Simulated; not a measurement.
# Tl6Pr2, PBE: a self-consistent calculation at fixed positions

Program: an electronic-structure code (development build), plane waves with its own PAW datasets. The cell is a slab in vacuum. It was generated, and needn't be a real material.

## Input

Lengths are in Å, energies in eV and positions fractional. Keys for the starting density, mixing and convergence are left out.

```yaml
crystal:
  lattice:
    - [4.770633, 0.0, 0.0]
    - [-0.05172, -4.77377, 0.0]
    - [0.0, 0.0, 24.31126508]
  atoms:
    - { symbol: Tl, position: [0.522338, 0.5542, 0.45090423] }
    - { symbol: Tl, position: [0.530737, 0.51839, 0.65036785] }
    - { symbol: Tl, position: [0.529113, 0.985133, 0.35183008] }
    - { symbol: Tl, position: [0.522551, 0.982583, 0.54453756] }
    - { symbol: Tl, position: [0.940184, 0.454335, 0.34963216] }
    - { symbol: Tl, position: [0.969114, 0.503804, 0.53723783] }
    - { symbol: Pr, position: [0.981128, 0.90857, 0.45687862] }
    - { symbol: Pr, position: [0.06825, 0.005407, 0.64601776] }
kpoints:
  mp_grid: { grid: [4, 4, 1], shift: [0.0, 0.5, 0.0] }
magnetization:
  spin_polarized: true
scf:
  occupations: { method: fermi_dirac }
hamiltonian:
  pseudopotentials: { kind: paw }
  xc: pbe
efield:
  axis: 3
  dipole_correction: true
basis:
  ecutwfc: 420
```

## Result

- Free energy: -82532.6267 eV per cell, -10316.5783 eV per atom (its zero depends on the PAW datasets)
- Energy extrapolated to zero smearing: -82532.3772 eV per cell
- Valence electrons: 104
- k-points at the start of the run: 8
- Spin: collinear
- Total spin moment of the cell: about 5.3 μB

Electrons near each atom are the smooth valence density's integral over a sphere (radii in Å: Tl 1.40, Pr 1.40). The spheres may overlap, only waves up to 11 Å⁻¹ are summed, and the values aren't ionic charges. The spin moments are the program's own, from other spheres that don't overlap.

| Atom | Electrons | Spin moment, μB |
|---|---|---|
| Tl 1 | 11.47 | 0.01 |
| Tl 2 | 11.31 | 0.07 |
| Tl 3 | 11.26 | 0.01 |
| Tl 4 | 11.38 | 0.02 |
| Tl 5 | 11.25 | 0.02 |
| Tl 6 | 11.43 | 0.01 |
| Pr 7 | 10.63 | 2.12 |
| Pr 8 | 10.41 | 2.41 |

Long-wave Fourier components of the smooth valence density, as its integral over the cell times exp(-iG·r), in electrons:

| h k l | d, Å | Re | Im |
|---|---|---|---|
| 0 0 1 | 24.311 | -80.0 | -0.96 |
| 0 0 2 | 12.156 | 27.8 | 1.35 |
| 0 0 3 | 8.104 | 12.2 | -0.88 |
| 0 0 4 | 6.078 | -15.9 | -0.12 |
| 0 0 5 | 4.862 | -6.27 | 0.97 |
| 0 1 0 | 4.774 | -2.53 | 8.51 |
| 1 0 0 | 4.770 | -3.17 | 9.35 |
| 0 1 1 | 4.684 | 1.60 | -8.46 |
| 0 1 -1 | 4.684 | 2.11 | -8.48 |
| 1 0 1 | 4.681 | 7.43 | -8.57 |
| 1 0 -1 | 4.681 | -3.66 | -6.43 |
| 0 1 2 | 4.443 | -1.75 | 6.99 |
| 0 1 -2 | 4.443 | 0.48 | 9.06 |
| 1 0 2 | 4.441 | -5.47 | 4.06 |

This state isn't known to be the ground state. An open f shell has many self-consistent states, and a run often ends in a higher one.
